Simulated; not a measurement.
# MnCl2, PBE: a self-consistent calculation at fixed positions

Program: an electronic-structure code (development build), plane waves with its own PAW datasets. The cell is a known structure type with other elements put in, at an estimated volume. It was generated, and needn't be a real material.

## Input

Lengths are in Å, energies in eV and positions fractional. Keys for the starting density, mixing and convergence are left out.

```yaml
crystal:
  lattice:
    - [3.62615637, 0.0, 0.0]
    - [-1.81307769, 3.14034407, 0.0]
    - [0.0, -2.09355906, 5.88289703]
  atoms:
    - { symbol: Mn, position: [0.0, 0.0, 0.0], spin: 4.5, spin_axis: [1.0, 0.0, 0.0] }
    - { symbol: Cl, position: [0.58763, 0.17527, 0.7629] }
    - { symbol: Cl, position: [0.41237, 0.82473, 0.2371] }
kpoints:
  mp_grid: { grid: [6, 6, 3], shift: [0.0, 0.5, 0.5] }
magnetization:
  noncollinear: true
  spin_orbit: false
  spin_spiral: { q: [0.5, 0.0, 0.0] }
scf:
  occupations: { method: fermi_dirac }
hamiltonian:
  pseudopotentials: { kind: paw }
  xc: pbe
basis:
  ecutwfc: 420
```

## Result

- Free energy: -6060.9378 eV per cell, -2020.3126 eV per atom (its zero depends on the PAW datasets)
- Energy extrapolated to zero smearing: -6060.9378 eV per cell
- Valence electrons: 29
- k-points at the start of the run: 54
- Spin: spinor wavefunctions

Electrons near each atom are the smooth valence density's integral over a sphere (radii in Å: Mn 1.40, Cl 1.28). The spheres may overlap, only waves up to 11 Å⁻¹ are summed, and the values aren't ionic charges. The spin moments are the program's own, under a smooth weight round each atom that overlaps its neighbours', so an atom can show some of a neighbour's spin and they needn't add up to the total. Each is in the spiral's frame at its atom.

| Atom | Electrons | Spin moment (x, y, z), μB |
|---|---|---|
| Mn 1 | 13.97 | 4.13, 0.00, 0.00 |
| Cl 2 | 6.27 | 0.01, 0.05, 0.00 |
| Cl 3 | 6.27 | 0.01, -0.05, 0.00 |

Long-wave Fourier components of the smooth valence density, as its integral over the cell times exp(-iG·r), in electrons:

| h k l | d, Å | Re | Im |
|---|---|---|---|
| 0 0 1 | 5.883 | 14.2 | 0.00 |
| 1 0 0 | 3.092 | 4.25 | 0.00 |
| 1 -1 0 | 3.092 | 4.24 | 0.00 |
| 0 1 -1 | 3.092 | 4.24 | 0.00 |
| 0 1 0 | 2.959 | 13.3 | 0.00 |
| 1 0 -1 | 2.959 | 13.3 | 0.00 |
| 1 -1 1 | 2.959 | 13.3 | 0.00 |
| 0 0 2 | 2.941 | 3.52 | 0.00 |
| 0 1 -2 | 2.558 | 6.08 | 0.00 |
| 1 0 1 | 2.558 | 6.08 | 0.00 |
| 1 -1 -1 | 2.558 | 6.08 | 0.00 |
| 0 1 1 | 2.346 | 12.9 | 0.00 |
| 1 0 -2 | 2.346 | 12.9 | 0.00 |
| 1 -1 2 | 2.346 | 12.9 | 0.00 |

This state isn't known to be the ground state.
